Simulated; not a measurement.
# ScAu, r2SCAN: a self-consistent calculation at fixed positions

Program: an electronic-structure code (development build), plane waves with its own PAW datasets. The cell matches entry 1510291 of the Crystallography Open Database, at 1.001 times its volume per atom.

## Input

Lengths are in Å, energies in eV and positions fractional. Keys for the starting density, mixing and convergence are left out.

```yaml
crystal:
  lattice:
    - [3.371008, 0.0, 0.0]
    - [0.0, 3.371008, 0.0]
    - [0.0, 0.0, 3.371008]
  atoms:
    - { symbol: Sc, position: [0.5, 0.5, 0.5] }
    - { symbol: Au, position: [0.0, 0.0, 0.0] }
kpoints:
  mp_grid: { grid: [5, 5, 5], shift: [0.0, 0.0, 0.0] }
magnetization:
  spin_polarized: false
scf:
  occupations: { method: fermi_dirac }
  lower_state_search: "off"
hamiltonian:
  pseudopotentials: { kind: paw }
  xc: r2scan
basis:
  ecutwfc: 500
```

## Result

- Free energy: -15305.8672 eV per cell, -7652.9336 eV per atom (its zero depends on the PAW datasets)
- Energy extrapolated to zero smearing: -15305.8479 eV per cell
- Valence electrons: 30
- k-points at the start of the run: 10
- Spin: not polarised

Electrons near each atom are the smooth valence density's integral over a sphere (radii in Å: Sc 1.40, Au 1.40). The spheres may overlap, only waves up to 11 Å⁻¹ are summed, and the values aren't ionic charges.

| Atom | Electrons |
|---|---|
| Sc 1 | 9.49 |
| Au 2 | 17.99 |

Long-wave Fourier components of the smooth valence density, as its integral over the cell times exp(-iG·r), in electrons:

| h k l | d, Å | Re | Im |
|---|---|---|---|
| 0 0 1 | 3.371 | 6.05 | 0.00 |
| 0 1 0 | 3.371 | 6.05 | 0.00 |
| 1 0 0 | 3.371 | 6.05 | 0.00 |
| 0 1 1 | 2.384 | 14.1 | 0.00 |
| 0 1 -1 | 2.384 | 14.1 | 0.00 |
| 1 0 1 | 2.384 | 14.1 | 0.00 |
| 1 0 -1 | 2.384 | 14.1 | 0.00 |
| 1 1 0 | 2.384 | 14.1 | 0.00 |
| 1 -1 0 | 2.384 | 14.1 | 0.00 |
| 1 1 1 | 1.946 | 2.66 | 0.00 |
| 1 1 -1 | 1.946 | 2.66 | 0.00 |
| 1 -1 1 | 1.946 | 2.66 | 0.00 |
| 1 -1 -1 | 1.946 | 2.66 | 0.00 |
| 0 0 2 | 1.685 | 8.06 | 0.00 |

This state isn't known to be the ground state.
